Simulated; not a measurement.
# Au6Ge2Sr2, PBE: a self-consistent calculation at fixed positions

Program: an electronic-structure code (development build), plane waves with its own PAW datasets. The cell is strained, with displaced atoms. It was generated, and needn't be a real material.

## Input

Lengths are in Å, energies in eV and positions fractional. Keys for the starting density, mixing and convergence are left out.

```yaml
crystal:
  lattice:
    - [6.320018, -0.015678, 0.040255]
    - [-0.015678, 6.307875, -0.048341]
    - [0.035252, -0.042333, 5.708507]
  atoms:
    - { symbol: Au, position: [0.029385, 0.504938, 0.543677] }
    - { symbol: Au, position: [0.989258, 0.009727, 0.494456] }
    - { symbol: Au, position: [0.482373, 0.027145, 0.492327] }
    - { symbol: Au, position: [0.46505, 0.501945, 0.489644] }
    - { symbol: Au, position: [0.232759, 0.278315, 0.806863] }
    - { symbol: Au, position: [0.774949, 0.744465, 0.170839] }
    - { symbol: Ge, position: [0.251462, 0.274884, 0.278939] }
    - { symbol: Ge, position: [0.712434, 0.752104, 0.712336] }
    - { symbol: Sr, position: [0.27536, 0.750752, 0.008737] }
    - { symbol: Sr, position: [0.765542, 0.204732, 0.995141] }
kpoints:
  mp_grid: { grid: [3, 3, 3], shift: [0.5, 0.0, 0.5] }
magnetization:
  spin_polarized: false
scf:
  occupations: { method: fermi_dirac }
  lower_state_search: "off"
hamiltonian:
  pseudopotentials: { kind: paw }
  xc: pbe
basis:
  ecutwfc: 420
```

## Result

- Free energy: -94577.9384 eV per cell, -9457.7938 eV per atom (its zero depends on the PAW datasets)
- Energy extrapolated to zero smearing: -94577.8544 eV per cell
- Valence electrons: 162
- k-points at the start of the run: 14
- Spin: not polarised

Electrons near each atom are the smooth valence density's integral over a sphere (radii in Å: Au 1.40, Ge 1.40, Sr 1.40). The spheres may overlap, only waves up to 11 Å⁻¹ are summed, and the values aren't ionic charges.

| Atom | Electrons |
|---|---|
| Au 1 | 18.00 |
| Au 2 | 17.83 |
| Au 3 | 17.89 |
| Au 4 | 18.02 |
| Au 5 | 18.03 |
| Au 6 | 17.84 |
| Ge 7 | 13.33 |
| Ge 8 | 13.00 |
| Sr 9 | 8.01 |
| Sr 10 | 8.00 |

Long-wave Fourier components of the smooth valence density, as its integral over the cell times exp(-iG·r), in electrons:

| h k l | d, Å | Re | Im |
|---|---|---|---|
| 1 0 0 | 6.320 | 1.11 | -7.89 |
| 0 1 0 | 6.307 | -3.35 | -2.41 |
| 0 0 1 | 5.708 | -41.4 | 2.65 |
| 1 -1 0 | 4.475 | 39.5 | 13.0 |
| 1 1 0 | 4.454 | -39.6 | 9.72 |
| 0 1 -1 | 4.264 | -4.19 | 8.72 |
| 1 0 1 | 4.262 | 6.88 | 9.94 |
| 1 0 -1 | 4.210 | -2.27 | 5.61 |
| 0 1 1 | 4.201 | 5.28 | 0.04 |
| 1 -1 1 | 3.555 | -11.9 | -4.86 |
| 1 1 -1 | 3.514 | -0.54 | 0.06 |
| 1 1 1 | 3.508 | 7.24 | -9.75 |
| 1 -1 -1 | 3.489 | 2.72 | 3.09 |
| 2 0 0 | 3.160 | -5.19 | 4.42 |

This state isn't known to be the ground state.
